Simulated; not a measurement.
# LaFeO2, r2SCAN: a self-consistent calculation at fixed positions

Program: an electronic-structure code (development build), plane waves with its own PAW datasets. The cell is a known structure type with other elements put in, then strained and with its atoms displaced. It was generated, and needn't be a real material.

## Input

Lengths are in Å, energies in eV and positions fractional. Keys for the starting density, mixing and convergence are left out.

```yaml
crystal:
  lattice:
    - [4.004451, 0.056243, 0.039418]
    - [0.056243, 4.184652, -0.08304]
    - [0.033983, -0.07159, 3.450403]
  atoms:
    - { symbol: La, position: [0.51414, 0.48723, 0.539345] }
    - { symbol: Fe, position: [0.983539, 0.008126, 0.067038] }
    - { symbol: O, position: [0.451647, 0.957307, 0.078244] }
    - { symbol: O, position: [0.99718, 0.513147, 0.008971] }
kpoints:
  mp_grid: { grid: [5, 4, 5], shift: [0.5, 0.0, 0.5] }
magnetization:
  spin_polarized: false
scf:
  occupations: { method: fermi_dirac }
  lower_state_search: "off"
hamiltonian:
  pseudopotentials: { kind: paw }
  xc: r2scan
basis:
  ecutwfc: 500
```

## Result

- Free energy: -11890.5411 eV per cell, -2972.6353 eV per atom (its zero depends on the PAW datasets)
- Energy extrapolated to zero smearing: -11890.4895 eV per cell
- Valence electrons: 39
- k-points at the start of the run: 51
- Spin: not polarised

Electrons near each atom are the smooth valence density's integral over a sphere (radii in Å: La 1.40, Fe 1.40, O 0.95). The spheres may overlap, only waves up to 11 Å⁻¹ are summed, and the values aren't ionic charges.

| Atom | Electrons |
|---|---|
| La 1 | 8.14 |
| Fe 2 | 15.82 |
| O 3 | 5.69 |
| O 4 | 5.68 |

Long-wave Fourier components of the smooth valence density, as its integral over the cell times exp(-iG·r), in electrons:

| h k l | d, Å | Re | Im |
|---|---|---|---|
| 0 1 0 | 4.181 | 6.90 | 0.64 |
| 1 0 0 | 4.003 | 7.38 | 0.45 |
| 0 0 1 | 3.448 | 15.4 | -6.35 |
| 1 1 0 | 2.933 | 7.00 | -1.58 |
| 1 -1 0 | 2.852 | 5.90 | 0.56 |
| 0 1 -1 | 2.715 | 11.9 | 7.98 |
| 1 0 1 | 2.639 | 13.0 | -3.72 |
| 0 1 1 | 2.608 | 12.2 | -5.57 |
| 1 0 -1 | 2.586 | 13.1 | 3.05 |
| 1 1 -1 | 2.249 | 1.04 | 0.72 |
| 1 -1 1 | 2.245 | 0.44 | -0.23 |
| 1 1 1 | 2.219 | -0.24 | -2.73 |
| 1 -1 -1 | 2.153 | -0.46 | 2.57 |
| 0 2 0 | 2.090 | 16.4 | 0.43 |

This state isn't known to be the ground state.
